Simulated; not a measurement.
# Os2LuSi2, a composed functional: a self-consistent calculation at fixed positions

Program: an electronic-structure code (development build), plane waves with its own PAW datasets. The cell is strained, with displaced atoms. It was generated, and needn't be a real material.

## Input

Lengths are in Å, energies in eV and positions fractional. Keys for the starting density, mixing and convergence are left out.

```yaml
crystal:
  lattice:
    - [0.008157, 4.126859, -0.027646]
    - [4.157711, 0.008157, 0.005942]
    - [2.07603, 2.099631, -4.795376]
  atoms:
    - { symbol: Os, position: [0.7295, 0.20316, 0.524065] }
    - { symbol: Os, position: [0.269974, 0.756795, 0.512388] }
    - { symbol: Lu, position: [0.949394, 0.981192, 0.036358] }
    - { symbol: Si, position: [0.306619, 0.297623, 0.310166] }
    - { symbol: Si, position: [0.585129, 0.631472, 0.760411] }
kpoints:
  mp_grid: { grid: [5, 5, 4], shift: [0.0, 0.5, 0.5] }
magnetization:
  spin_polarized: false
scf:
  occupations: { method: methfessel_paxton, width: 0.0181 }
  lower_state_search: "off"
hamiltonian:
  pseudopotentials: { kind: paw }
  xc:
    exchange: { pbe: { weight: 1.0, kappa: 0.936, mu: 0.2599 } }
    correlation: { pbe: { weight: 1.0, beta: 0.0785 } }
basis:
  ecutwfc: 420
```

## Result

- Free energy: -38955.2263 eV per cell, -7791.0453 eV per atom (its zero depends on the PAW datasets)
- Energy extrapolated to zero smearing: -38955.2263 eV per cell
- Valence electrons: 65
- k-points at the start of the run: 50
- Spin: not polarised

Electrons near each atom are the smooth valence density's integral over a sphere (radii in Å: Os 1.40, Lu 1.40, Si 1.40). The spheres may overlap, only waves up to 11 Å⁻¹ are summed, and the values aren't ionic charges.

| Atom | Electrons |
|---|---|
| Os 1 | 15.39 |
| Os 2 | 15.44 |
| Lu 3 | 22.83 |
| Si 4 | 4.70 |
| Si 5 | 4.35 |

Long-wave Fourier components of the smooth valence density, as its integral over the cell times exp(-iG·r), in electrons:

| h k l | d, Å | Re | Im |
|---|---|---|---|
| 0 0 1 | 4.784 | -5.53 | -1.72 |
| 0 1 0 | 3.817 | 21.3 | 2.35 |
| 0 1 1 | 3.809 | 13.4 | -2.19 |
| 1 0 1 | 3.808 | 18.9 | 1.23 |
| 1 0 0 | 3.771 | 13.3 | 5.26 |
| 1 1 1 | 2.935 | 1.20 | 4.07 |
| 1 -1 0 | 2.923 | 0.89 | 5.89 |
| 1 0 2 | 2.540 | 15.5 | -2.04 |
| 0 1 -1 | 2.534 | 12.5 | 4.99 |
| 0 1 2 | 2.527 | 16.8 | -5.42 |
| 1 1 2 | 2.510 | 29.6 | -1.83 |
| 1 0 -1 | 2.507 | 16.3 | 8.75 |
| 1 -1 1 | 2.507 | 29.0 | -3.90 |
| 1 1 0 | 2.493 | 27.2 | 7.87 |

This state isn't known to be the ground state.
